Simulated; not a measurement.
# Cs2O4H6, revPBE: a self-consistent calculation at fixed positions

Program: an electronic-structure code (development build), plane waves with its own PAW datasets. The cell is strained, with displaced atoms. It was generated, and needn't be a real material.

## Input

Lengths are in Å, energies in eV and positions fractional. Keys for the starting density, mixing and convergence are left out.

```yaml
crystal:
  lattice:
    - [-0.016898, 4.29707, 0.015051]
    - [4.314063, -0.016898, -0.019699]
    - [2.183354, 2.11352, -7.638134]
  atoms:
    - { symbol: Cs, position: [0.89517, 0.142534, 0.745145] }
    - { symbol: Cs, position: [0.130463, 0.853166, 0.254227] }
    - { symbol: O, position: [0.706367, 0.430655, 0.093957] }
    - { symbol: O, position: [0.452767, 0.709978, 0.589742] }
    - { symbol: O, position: [0.325799, 0.545541, 0.916026] }
    - { symbol: O, position: [0.532917, 0.296698, 0.405198] }
    - { symbol: H, position: [0.638801, 0.381865, 0.250218] }
    - { symbol: H, position: [0.407911, 0.628498, 0.750392] }
    - { symbol: H, position: [0.512917, 0.500587, 0.004191] }
    - { symbol: H, position: [0.494996, 0.003706, 0.50111] }
    - { symbol: H, position: [0.994114, 0.464999, 0.007985] }
    - { symbol: H, position: [0.485067, 0.496604, 0.500461] }
kpoints:
  mp_grid: { grid: [4, 4, 3], shift: [0.5, 0.0, 0.0] }
magnetization:
  spin_polarized: false
scf:
  occupations: { method: gaussian, width: 0.0417 }
  lower_state_search: "off"
hamiltonian:
  pseudopotentials: { kind: paw }
  xc: revpbe
basis:
  ecutwfc: 420
```

## Result

- Free energy: -13728.3857 eV per cell, -1144.0321 eV per atom (its zero depends on the PAW datasets)
- Energy extrapolated to zero smearing: -13728.3857 eV per cell
- Valence electrons: 48
- k-points at the start of the run: 24
- Spin: not polarised

Electrons near each atom are the smooth valence density's integral over a sphere (radii in Å: Cs 1.40, O 0.95, H 0.66). The spheres may overlap, only waves up to 11 Å⁻¹ are summed, and the values aren't ionic charges.

| Atom | Electrons |
|---|---|
| Cs 1 | 6.72 |
| Cs 2 | 6.72 |
| O 3 | 5.83 |
| O 4 | 5.78 |
| O 5 | 5.78 |
| O 6 | 5.81 |
| H 7 | 0.86 |
| H 8 | 0.76 |
| H 9 | 0.83 |
| H 10 | 0.72 |
| H 11 | 0.66 |
| H 12 | 0.68 |

Long-wave Fourier components of the smooth valence density, as its integral over the cell times exp(-iG·r), in electrons:

| h k l | d, Å | Re | Im |
|---|---|---|---|
| 0 0 1 | 7.635 | -0.28 | -0.52 |
| 0 1 1 | 4.161 | -8.32 | -0.36 |
| 1 0 0 | 4.144 | -9.24 | -0.54 |
| 0 1 0 | 4.141 | -9.03 | -0.73 |
| 1 0 1 | 4.129 | 7.40 | 0.86 |
| 0 0 2 | 3.818 | 1.12 | -0.26 |
| 0 1 2 | 3.306 | -4.54 | -0.19 |
| 1 0 -1 | 3.295 | 3.70 | 0.60 |
| 0 1 -1 | 3.276 | -4.52 | -1.09 |
| 1 0 2 | 3.272 | -4.62 | -1.31 |
| 1 -1 0 | 3.056 | -0.09 | 0.07 |
| 1 1 1 | 3.033 | 3.04 | -0.33 |
| 1 -1 -1 | 2.849 | 15.7 | -1.05 |
| 1 -1 1 | 2.826 | -15.6 | 1.17 |

This state isn't known to be the ground state.
